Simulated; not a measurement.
# Ca2MnO3, r2SCAN: a self-consistent calculation at fixed positions

Program: an electronic-structure code (development build), plane waves with its own PAW datasets. The cell is a known structure type with other elements put in, at an estimated volume. It was generated, and needn't be a real material.

## Input

Lengths are in Å, energies in eV and positions fractional. Keys for the starting density, mixing and convergence are left out.

```yaml
crystal:
  lattice:
    - [0.0, 0.0, 3.23742248]
    - [0.0, -3.75397981, 0.0]
    - [6.07898384, 1.8769899, -1.61871124]
  atoms:
    - { symbol: Ca, position: [0.65, 0.15, 0.3] }
    - { symbol: Ca, position: [0.35, 0.85, 0.7] }
    - { symbol: Mn, position: [0.0, 0.5, 0.0] }
    - { symbol: O, position: [0.84, 0.34, 0.68] }
    - { symbol: O, position: [0.16, 0.66, 0.32] }
    - { symbol: O, position: [0.0, 0.0, 0.0] }
kpoints:
  mp_grid: { grid: [6, 5, 3], shift: [0.5, 0.5, 0.0] }
magnetization:
  spin_polarized: false
scf:
  occupations: { method: fermi_dirac }
  lower_state_search: "off"
hamiltonian:
  pseudopotentials: { kind: paw }
  xc: r2scan
basis:
  ecutwfc: 500
```

## Result

- Free energy: -9259.7510 eV per cell, -1543.2918 eV per atom (its zero depends on the PAW datasets)
- Energy extrapolated to zero smearing: -9259.6604 eV per cell
- Valence electrons: 53
- k-points at the start of the run: 45
- Spin: not polarised

Electrons near each atom are the smooth valence density's integral over a sphere (radii in Å: Ca 1.40, Mn 1.40, O 0.95). The spheres may overlap, only waves up to 11 Å⁻¹ are summed, and the values aren't ionic charges.

| Atom | Electrons |
|---|---|
| Ca 1 | 8.63 |
| Ca 2 | 8.63 |
| Mn 3 | 15.38 |
| O 4 | 5.72 |
| O 5 | 5.72 |
| O 6 | 5.79 |

Long-wave Fourier components of the smooth valence density, as its integral over the cell times exp(-iG·r), in electrons:

| h k l | d, Å | Re | Im |
|---|---|---|---|
| 0 0 1 | 6.079 | 9.12 | 0.00 |
| 0 1 -1 | 3.587 | -4.27 | 0.00 |
| 0 1 0 | 3.587 | -4.27 | 0.00 |
| 1 0 0 | 3.128 | 13.2 | 0.00 |
| 1 0 -1 | 3.128 | 13.2 | 0.00 |
| 0 0 2 | 3.039 | -0.11 | 0.00 |
| 0 1 -2 | 2.754 | -7.00 | 0.00 |
| 0 1 1 | 2.754 | -7.00 | 0.00 |
| 1 0 1 | 2.529 | 14.4 | 0.00 |
| 1 0 -2 | 2.529 | 14.4 | 0.00 |
| 1 1 -1 | 2.452 | -22.2 | 0.00 |
| 1 -1 0 | 2.452 | -22.2 | 0.00 |
| 1 1 0 | 2.274 | 0.88 | 0.00 |
| 1 1 -2 | 2.274 | 0.88 | 0.00 |

This state isn't known to be the ground state.
